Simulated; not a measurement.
# CuF6K2Na, r2SCAN: a self-consistent calculation at fixed positions

Program: an electronic-structure code (development build), plane waves with its own PAW datasets. The cell is a known structure type with other elements put in, at an estimated volume. It was generated, and needn't be a real material.

## Input

Lengths are in Å, energies in eV and positions fractional. Keys for the starting density, mixing and convergence are left out.

```yaml
crystal:
  lattice:
    - [0.0, 4.185881, 4.185881]
    - [4.185881, 0.0, 4.185881]
    - [4.185881, 4.185881, 0.0]
  atoms:
    - { symbol: Cu, position: [0.0, 0.0, 0.0] }
    - { symbol: F, position: [0.7707, 0.2293, 0.2293] }
    - { symbol: F, position: [0.2293, 0.7707, 0.2293] }
    - { symbol: F, position: [0.2293, 0.7707, 0.7707] }
    - { symbol: F, position: [0.7707, 0.2293, 0.7707] }
    - { symbol: F, position: [0.2293, 0.2293, 0.7707] }
    - { symbol: F, position: [0.7707, 0.7707, 0.2293] }
    - { symbol: K, position: [0.25, 0.25, 0.25] }
    - { symbol: K, position: [0.75, 0.75, 0.75] }
    - { symbol: Na, position: [0.5, 0.5, 0.5] }
kpoints:
  mp_grid: { grid: [4, 4, 4], shift: [0.0, 0.0, 0.0] }
magnetization:
  spin_polarized: true
  magnetic_field: 76.81
scf:
  occupations: { method: cold, width: 0.0125 }
hamiltonian:
  pseudopotentials: { kind: paw }
  xc: r2scan
basis:
  ecutwfc: 500
```

## Result

- Free energy: -16071.8708 eV per cell, -1607.1871 eV per atom (its zero depends on the PAW datasets)
- Energy extrapolated to zero smearing: -16071.8708 eV per cell
- Valence electrons: 88
- k-points at the start of the run: 8
- Spin: collinear
- Total spin moment of the cell: about 2.0 μB

Electrons near each atom are the smooth valence density's integral over a sphere (radii in Å: Cu 1.40, F 0.96, K 1.40, Na 1.40). The spheres may overlap, only waves up to 11 Å⁻¹ are summed, and the values aren't ionic charges. The spin moments are the program's own, from other spheres that don't overlap.

| Atom | Electrons | Spin moment, μB |
|---|---|---|
| Cu 1 | 19.28 | 1.21 |
| F 2 | 6.71 | 0.13 |
| F 3 | 6.71 | 0.13 |
| F 4 | 6.71 | 0.13 |
| F 5 | 6.71 | 0.13 |
| F 6 | 6.71 | 0.13 |
| F 7 | 6.71 | 0.13 |
| K 8 | 7.76 | 0.00 |
| K 9 | 7.76 | 0.00 |
| Na 10 | 8.45 | 0.01 |

Long-wave Fourier components of the smooth valence density, as its integral over the cell times exp(-iG·r), in electrons:

| h k l | d, Å | Re | Im |
|---|---|---|---|
| 0 0 1 | 4.833 | 13.9 | 0.00 |
| 0 1 0 | 4.833 | 13.9 | 0.00 |
| 1 0 0 | 4.833 | 13.9 | 0.00 |
| 1 1 1 | 4.833 | 13.9 | 0.00 |
| 0 1 1 | 4.186 | 23.6 | 0.00 |
| 1 0 1 | 4.186 | 23.6 | 0.00 |
| 1 1 0 | 4.186 | 23.6 | 0.00 |
| 0 1 -1 | 2.960 | 20.5 | 0.00 |
| 1 0 -1 | 2.960 | 20.5 | 0.00 |
| 1 1 2 | 2.960 | 20.5 | 0.00 |
| 1 2 1 | 2.960 | 20.5 | 0.00 |
| 1 -1 0 | 2.960 | 20.5 | 0.00 |
| 2 1 1 | 2.960 | 20.5 | 0.00 |
| 0 1 2 | 2.524 | 5.69 | 0.00 |

This state isn't known to be the ground state.
